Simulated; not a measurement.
# Ta3N3, revPBE: a self-consistent calculation at fixed positions

Program: an electronic-structure code (development build), plane waves with its own PAW datasets. The cell matches entry 9008975 of the Crystallography Open Database, at 0.969 times its volume per atom.

## Input

Lengths are in Å, energies in eV and positions fractional. Keys for the starting density, mixing and convergence are left out.

```yaml
crystal:
  lattice:
    - [5.13667335, 0.0, 0.0]
    - [-2.56833667, 4.44849172, 0.0]
    - [0.0, 0.0, 2.87756619]
  atoms:
    - { symbol: Ta, position: [0.0, 0.0, 0.0] }
    - { symbol: Ta, position: [0.33333, 0.66667, 0.5] }
    - { symbol: Ta, position: [0.66666, 0.33333, 0.5] }
    - { symbol: "N", position: [0.5, 0.0, 0.0] }
    - { symbol: "N", position: [0.5, 0.5, 0.0] }
    - { symbol: "N", position: [0.0, 0.5, 0.0] }
kpoints:
  mp_grid: { grid: [4, 4, 6], shift: [0.0, 0.0, 0.5] }
magnetization:
  spin_polarized: false
scf:
  occupations: { method: fermi_dirac }
  lower_state_search: "off"
hamiltonian:
  pseudopotentials: { kind: paw }
  xc: revpbe
basis:
  ecutwfc: 420
```

## Result

- Free energy: -30982.6504 eV per cell, -5163.7751 eV per atom (its zero depends on the PAW datasets)
- Energy extrapolated to zero smearing: -30982.6312 eV per cell
- Valence electrons: 54
- k-points at the start of the run: 12
- Spin: not polarised

Electrons near each atom are the smooth valence density's integral over a sphere (radii in Å: Ta 1.40, N 1.02). The spheres may overlap, only waves up to 11 Å⁻¹ are summed, and the values aren't ionic charges.

| Atom | Electrons |
|---|---|
| Ta 1 | 11.07 |
| Ta 2 | 12.08 |
| Ta 3 | 12.08 |
| N 4 | 5.23 |
| N 5 | 5.23 |
| N 6 | 5.23 |

Long-wave Fourier components of the smooth valence density, as its integral over the cell times exp(-iG·r), in electrons:

| h k l | d, Å | Re | Im |
|---|---|---|---|
| 0 1 0 | 4.449 | -4.12 | 0.00 |
| 1 0 0 | 4.449 | -4.12 | 0.00 |
| 1 -1 0 | 4.449 | -4.12 | 0.00 |
| 0 0 1 | 2.878 | 3.37 | 0.00 |
| 1 1 0 | 2.568 | 13.2 | 0.00 |
| 1 -2 0 | 2.568 | 13.2 | 0.00 |
| 2 -1 0 | 2.568 | 13.2 | 0.00 |
| 0 1 1 | 2.416 | 6.73 | 0.00 |
| 0 1 -1 | 2.416 | 6.73 | 0.00 |
| 1 0 1 | 2.416 | 6.73 | 0.00 |
| 1 0 -1 | 2.416 | 6.73 | 0.00 |
| 1 -1 1 | 2.416 | 6.73 | 0.00 |
| 1 -1 -1 | 2.416 | 6.73 | 0.00 |
| 0 2 0 | 2.224 | 7.56 | 0.00 |

This state isn't known to be the ground state.
